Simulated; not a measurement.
# Ru4Er4Ge4, PBE: a self-consistent calculation at fixed positions

Program: an electronic-structure code (development build), plane waves with its own PAW datasets. The cell matches entry 1532096 of the Crystallography Open Database, at 1.030 times its volume per atom.

## Input

Lengths are in Å, energies in eV and positions fractional. Keys for the starting density, mixing and convergence are left out.

```yaml
crystal:
  lattice:
    - [7.017187, 0.0, 0.0]
    - [0.0, 4.374205, 0.0]
    - [0.0, 0.0, 7.338626]
  atoms:
    - { symbol: Ru, position: [0.34547, 0.25, 0.43771] }
    - { symbol: Ru, position: [0.15453, 0.75, 0.93771] }
    - { symbol: Ru, position: [0.84547, 0.25, 0.06229] }
    - { symbol: Ru, position: [0.65453, 0.75, 0.56229] }
    - { symbol: Er, position: [0.00745, 0.25, 0.6919] }
    - { symbol: Er, position: [0.49255, 0.75, 0.1919] }
    - { symbol: Er, position: [0.50745, 0.25, 0.8081] }
    - { symbol: Er, position: [0.99255, 0.75, 0.3081] }
    - { symbol: Ge, position: [0.20722, 0.25, 0.10653] }
    - { symbol: Ge, position: [0.29278, 0.75, 0.60653] }
    - { symbol: Ge, position: [0.70722, 0.25, 0.39347] }
    - { symbol: Ge, position: [0.79278, 0.75, 0.89347] }
kpoints:
  mp_grid: { grid: [3, 4, 3], shift: [0.0, 0.0, 0.0] }
magnetization:
  spin_polarized: false
scf:
  occupations: { method: fermi_dirac }
  lower_state_search: "off"
hamiltonian:
  pseudopotentials: { kind: paw }
  xc: pbe
basis:
  ecutwfc: 420
```

## Result

- Free energy: -89046.1717 eV per cell, -7420.5143 eV per atom (its zero depends on the PAW datasets)
- Energy extrapolated to zero smearing: -89045.0258 eV per cell
- Valence electrons: 208
- k-points at the start of the run: 12
- Spin: not polarised

Electrons near each atom are the smooth valence density's integral over a sphere (radii in Å: Ru 1.40, Er 1.40, Ge 1.40). The spheres may overlap, only waves up to 11 Å⁻¹ are summed, and the values aren't ionic charges.

| Atom | Electrons |
|---|---|
| Ru 1 | 15.24 |
| Ru 2 | 15.24 |
| Ru 3 | 15.24 |
| Ru 4 | 15.24 |
| Er 5 | 20.11 |
| Er 6 | 20.11 |
| Er 7 | 20.11 |
| Er 8 | 20.11 |
| Ge 9 | 13.25 |
| Ge 10 | 13.25 |
| Ge 11 | 13.25 |
| Ge 12 | 13.25 |

Long-wave Fourier components of the smooth valence density, as its integral over the cell times exp(-iG·r), in electrons:

| h k l | d, Å | Re | Im |
|---|---|---|---|
| 1 0 1 | 5.072 | 11.4 | 0.00 |
| 1 0 -1 | 5.072 | 11.4 | 0.00 |
| 0 1 1 | 3.757 | 17.2 | 0.00 |
| 0 1 -1 | 3.757 | -17.2 | 0.00 |
| 0 0 2 | 3.669 | -6.65 | 0.00 |
| 2 0 0 | 3.509 | 11.3 | 0.00 |
| 1 1 1 | 3.312 | 2.36 | 0.00 |
| 1 1 -1 | 3.312 | 2.36 | 0.00 |
| 1 -1 1 | 3.312 | -2.36 | 0.00 |
| 1 -1 -1 | 3.312 | -2.36 | 0.00 |
| 1 0 2 | 3.252 | -15.7 | 0.00 |
| 1 0 -2 | 3.252 | 15.7 | 0.00 |
| 2 0 1 | 3.165 | 6.97 | 0.00 |
| 2 0 -1 | 3.165 | -6.97 | 0.00 |

This state isn't known to be the ground state.
